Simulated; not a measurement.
# SiC2H6, a composed functional: a self-consistent calculation at fixed positions

Program: an electronic-structure code (development build), plane waves with its own PAW datasets. The system is an isolated atom, molecule or cluster in a periodic box.

## Input

Lengths are in Å, energies in eV and positions fractional. Keys for the starting density, mixing and convergence are left out.

```yaml
crystal:
  lattice:
    - [13.544126, 0.0, 0.0]
    - [0.0, 11.848842, 0.0]
    - [0.0, 0.0, 12.365639]
  atoms:
    - { symbol: Si, position: [0.502723099, 0.488730899, 0.51731074] }
    - { symbol: C, position: [0.61656677, 0.459308631, 0.453866207] }
    - { symbol: H, position: [0.642821575, 0.382868361, 0.49673174] }
    - { symbol: H, position: [0.606316455, 0.442118928, 0.366867135] }
    - { symbol: H, position: [0.665054307, 0.525426017, 0.462505189] }
    - { symbol: C, position: [0.38990301, 0.524356638, 0.573777151] }
    - { symbol: H, position: [0.372214167, 0.469533691, 0.633132865] }
    - { symbol: H, position: [0.397301937, 0.617131639, 0.604533756] }
    - { symbol: H, position: [0.334945693, 0.525609137, 0.512053076] }
kpoints:
  mp_grid: { grid: [1, 1, 1], shift: [0.0, 0.0, 0.0] }
magnetization:
  spin_polarized: false
scf:
  occupations: { method: fermi_dirac }
  lower_state_search: "off"
hamiltonian:
  pseudopotentials: { kind: paw }
  xc: { exchange: r2scan, correlation: pbesol }
basis:
  ecutwfc: 500
```

## Result

- Free energy: -1238.5429 eV per cell, -137.6159 eV per atom (its zero depends on the PAW datasets)
- Energy extrapolated to zero smearing: -1238.4045 eV per cell
- Valence electrons: 18
- k-points at the start of the run: 1
- Spin: not polarised

Electrons near each atom are the smooth valence density's integral over a sphere (radii in Å: Si 1.40, C 1.06, H 0.66). The spheres may overlap, only waves up to 11 Å⁻¹ are summed, and the values aren't ionic charges.

| Atom | Electrons |
|---|---|
| Si 1 | 4.01 |
| C 2 | 4.60 |
| H 3 | 0.85 |
| H 4 | 0.86 |
| H 5 | 0.96 |
| C 6 | 4.63 |
| H 7 | 0.98 |
| H 8 | 0.78 |
| H 9 | 0.91 |

Long-wave Fourier components of the smooth valence density, as its integral over the cell times exp(-iG·r), in electrons:

| h k l | d, Å | Re | Im |
|---|---|---|---|
| 1 0 0 | 13.544 | -13.5 | 0.28 |
| 0 0 1 | 12.366 | -15.8 | 1.51 |
| 0 1 0 | 11.849 | -16.4 | -0.94 |
| 1 0 1 | 9.132 | 15.2 | -1.76 |
| 1 0 -1 | 9.132 | 8.59 | 0.73 |
| 1 1 0 | 8.918 | 14.3 | 0.55 |
| 1 -1 0 | 8.918 | 10.4 | -0.86 |
| 0 1 1 | 8.555 | 13.5 | -0.47 |
| 0 1 -1 | 8.555 | 15.4 | 2.24 |
| 1 1 1 | 7.233 | -14.9 | 0.83 |
| 1 1 -1 | 7.233 | -10.3 | -1.41 |
| 1 -1 1 | 7.233 | -12.9 | 2.16 |
| 1 -1 -1 | 7.233 | -5.36 | -0.07 |
| 2 0 0 | 6.772 | 3.64 | -0.17 |

This state isn't known to be the ground state.
